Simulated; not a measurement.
# Tm4Ga4Mg2, r2SCAN: a self-consistent calculation at fixed positions

Program: an electronic-structure code (development build), plane waves with its own PAW datasets. The cell is a known structure type with other elements put in, then strained and with its atoms displaced. It was generated, and needn't be a real material.

## Input

Lengths are in Å, energies in eV and positions fractional. Keys for the starting density, mixing and convergence are left out.

```yaml
crystal:
  lattice:
    - [7.369765, 0.201795, -0.000665]
    - [0.201795, 7.462496, 0.111544]
    - [-0.000364, 0.061035, 3.939788]
  atoms:
    - { symbol: Tm, position: [0.172321, 0.676676, 0.485284] }
    - { symbol: Tm, position: [0.353091, 0.179212, 0.528599] }
    - { symbol: Tm, position: [0.820178, 0.3363, 0.493182] }
    - { symbol: Tm, position: [0.663576, 0.82305, 0.485853] }
    - { symbol: Ga, position: [0.403362, 0.882497, 0.037931] }
    - { symbol: Ga, position: [0.132297, 0.376664, 0.013813] }
    - { symbol: Ga, position: [0.621239, 0.1388, 0.99514] }
    - { symbol: Ga, position: [0.865383, 0.639757, 0.986751] }
    - { symbol: Mg, position: [0.985643, 0.006554, 0.008876] }
    - { symbol: Mg, position: [0.499109, 0.495964, 0.991532] }
kpoints:
  mp_grid: { grid: [3, 3, 5], shift: [0.5, 0.5, 0.0] }
magnetization:
  spin_polarized: false
scf:
  occupations: { method: fermi_dirac }
  lower_state_search: standard
hamiltonian:
  pseudopotentials: { kind: paw }
  xc: r2scan
basis:
  ecutwfc: 500
```

## Result

- Free energy: -70705.8473 eV per cell, -7070.5847 eV per atom (its zero depends on the PAW datasets)
- Energy extrapolated to zero smearing: -70705.2076 eV per cell
- Valence electrons: 164
- k-points at the start of the run: 23
- Spin: not polarised

Electrons near each atom are the smooth valence density's integral over a sphere (radii in Å: Tm 1.40, Ga 1.40, Mg 1.40). The spheres may overlap, only waves up to 11 Å⁻¹ are summed, and the values aren't ionic charges.

| Atom | Electrons |
|---|---|
| Tm 1 | 20.87 |
| Tm 2 | 20.92 |
| Tm 3 | 20.88 |
| Tm 4 | 20.99 |
| Ga 5 | 12.25 |
| Ga 6 | 12.14 |
| Ga 7 | 12.31 |
| Ga 8 | 12.21 |
| Mg 9 | 8.87 |
| Mg 10 | 8.97 |

Long-wave Fourier components of the smooth valence density, as its integral over the cell times exp(-iG·r), in electrons:

| h k l | d, Å | Re | Im |
|---|---|---|---|
| 0 1 0 | 7.452 | -1.51 | -0.20 |
| 1 0 0 | 7.362 | -7.36 | 4.07 |
| 1 1 0 | 5.386 | -24.1 | 3.96 |
| 1 -1 0 | 5.100 | -22.8 | -2.09 |
| 0 0 1 | 3.938 | -14.6 | -3.03 |
| 0 2 0 | 3.726 | -27.7 | 1.88 |
| 2 0 0 | 3.681 | -16.6 | 1.20 |
| 0 1 1 | 3.527 | 7.26 | -2.19 |
| 1 0 -1 | 3.475 | 1.55 | 1.77 |
| 1 0 1 | 3.471 | 2.01 | -0.75 |
| 0 1 -1 | 3.439 | -3.73 | -1.06 |
| 1 2 0 | 3.400 | -17.6 | -1.79 |
| 2 1 0 | 3.374 | 31.9 | 1.36 |
| 1 -2 0 | 3.254 | 22.9 | -0.23 |

This state isn't known to be the ground state.
